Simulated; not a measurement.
# Sb3CuHf2, PBE0: a self-consistent calculation at fixed positions

Program: an electronic-structure code (development build), plane waves with its own PAW datasets. The cell is strained, with displaced atoms. It was generated, and needn't be a real material.

## Input

Lengths are in Å, energies in eV and positions fractional. Keys for the starting density, mixing and convergence are left out.

```yaml
crystal:
  lattice:
    - [3.9828, -0.000589, -0.000583]
    - [-0.000589, 3.92291, -0.022551]
    - [-0.001277, -0.049424, 8.698245]
  atoms:
    - { symbol: Sb, position: [0.601529, 0.581478, 0.015352] }
    - { symbol: Cu, position: [0.994674, 0.012643, 0.023275] }
    - { symbol: Hf, position: [0.93885, 0.555494, 0.751742] }
    - { symbol: Hf, position: [0.466534, 0.007149, 0.272163] }
    - { symbol: Sb, position: [0.982994, 0.464054, 0.401894] }
    - { symbol: Sb, position: [0.482514, 0.972328, 0.622832] }
kpoints:
  mp_grid: { grid: [3, 3, 1], shift: [0, 0, 0] }
magnetization:
  spin_polarized: false
scf:
  occupations: { method: gaussian, width: 0.0446 }
hamiltonian:
  pseudopotentials: { kind: paw }
  xc: pbe0
basis:
  ecutwfc: 420
```

## Result

The hybrid ran on the mesh above. Its free energy and density were then corrected to a 5×5×2 mesh, by adding the change that a PBE run showed between the two meshes.

- Free energy: -57527.6027 eV per cell, -9587.9338 eV per atom (its zero depends on the PAW datasets)
- Valence electrons: 116
- k-points at the start of the run: 5
- Spin: not polarised

Electrons near each atom are the smooth valence density's integral over a sphere (radii in Å: Sb 1.40, Cu 1.40, Hf 1.40). The spheres may overlap, only waves up to 11 Å⁻¹ are summed, and the values aren't ionic charges.

| Atom | Electrons |
|---|---|
| Sb 1 | 13.38 |
| Cu 2 | 18.68 |
| Hf 3 | 23.92 |
| Hf 4 | 23.83 |
| Sb 5 | 13.21 |
| Sb 6 | 13.25 |

Long-wave Fourier components of the smooth valence density, as its integral over the cell times exp(-iG·r), in electrons:

| h k l | d, Å | Re | Im |
|---|---|---|---|
| 0 0 1 | 8.698 | 7.51 | -2.11 |
| 0 0 2 | 4.349 | -10.0 | -1.38 |
| 1 0 0 | 3.983 | 6.40 | 10.4 |
| 0 1 0 | 3.923 | 8.00 | 9.43 |
| 1 0 -1 | 3.622 | 18.3 | -14.9 |
| 1 0 1 | 3.621 | -0.04 | 29.2 |
| 0 1 -1 | 3.591 | 14.4 | 30.3 |
| 0 1 1 | 3.561 | -4.93 | -21.1 |
| 1 0 -2 | 2.938 | 9.77 | -6.86 |
| 1 0 2 | 2.937 | 9.95 | 12.6 |
| 0 1 -2 | 2.929 | -0.58 | 12.3 |
| 0 0 3 | 2.899 | 35.9 | -12.0 |
| 0 1 2 | 2.896 | 7.46 | -17.4 |
| 1 -1 0 | 2.795 | -22.4 | -13.1 |

This state isn't known to be the ground state.
